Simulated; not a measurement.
# Ru3Hf, PBE: a self-consistent calculation at fixed positions

Program: an electronic-structure code (development build), plane waves with its own PAW datasets. The cell is a known structure type with other elements put in, then strained and with its atoms displaced. It was generated, and needn't be a real material.

## Input

Lengths are in Å, energies in eV and positions fractional. Keys for the starting density, mixing and convergence are left out.

```yaml
crystal:
  lattice:
    - [3.918256, -0.017635, -0.024654]
    - [-0.017635, 3.863198, 0.018204]
    - [-0.024654, 0.018204, 3.981615]
  atoms:
    - { symbol: Ru, position: [0.994414, 0.496844, 0.491156], spin: 2, spin_axis: [-0.62212, 0.15692, 0.76703] }
    - { symbol: Ru, position: [0.490176, 0.977704, 0.508717], spin: 2, spin_axis: [-0.84025, 0.39314, 0.37338] }
    - { symbol: Ru, position: [0.539688, 0.496651, 0.009053], spin: 2, spin_axis: [0.59745, -0.44597, 0.66645] }
    - { symbol: Hf, position: [0.997365, 0.966708, 0.973172] }
kpoints:
  mp_grid: { grid: [5, 5, 5], shift: [0.0, 0.5, 0.0] }
magnetization:
  noncollinear: true
  spin_orbit: false
scf:
  occupations: { method: fermi_dirac }
hamiltonian:
  pseudopotentials: { kind: paw }
  xc: pbe
basis:
  ecutwfc: 420
```

## Result

- Free energy: -33357.8347 eV per cell, -8339.4587 eV per atom (its zero depends on the PAW datasets)
- Energy extrapolated to zero smearing: -33357.7544 eV per cell
- Valence electrons: 74
- k-points at the start of the run: 125
- Spin: spinor wavefunctions, with every site's spin moment under 0.01 μB

Electrons near each atom are the smooth valence density's integral over a sphere (radii in Å: Ru 1.40, Hf 1.40). The spheres may overlap, only waves up to 11 Å⁻¹ are summed, and the values aren't ionic charges.

| Atom | Electrons |
|---|---|
| Ru 1 | 15.37 |
| Ru 2 | 15.35 |
| Ru 3 | 15.39 |
| Hf 4 | 24.42 |

Long-wave Fourier components of the smooth valence density, as its integral over the cell times exp(-iG·r), in electrons:

| h k l | d, Å | Re | Im |
|---|---|---|---|
| 0 0 1 | 3.981 | 8.20 | 2.75 |
| 1 0 0 | 3.918 | 8.81 | 2.95 |
| 0 1 0 | 3.863 | 7.86 | 5.35 |
| 1 0 -1 | 2.810 | 7.47 | 0.47 |
| 0 1 1 | 2.785 | 6.37 | 6.37 |
| 1 0 1 | 2.775 | 7.69 | 5.02 |
| 1 -1 0 | 2.763 | 6.92 | -4.99 |
| 0 1 -1 | 2.760 | 7.68 | -2.08 |
| 1 1 0 | 2.739 | 7.03 | -0.61 |
| 1 -1 -1 | 2.287 | 34.1 | -6.89 |
| 1 1 -1 | 2.259 | 34.3 | 1.35 |
| 1 1 1 | 2.254 | 33.1 | 5.11 |
| 1 -1 1 | 2.254 | 34.1 | -2.99 |
| 0 0 2 | 1.991 | 28.4 | 3.32 |

This state isn't known to be the ground state.
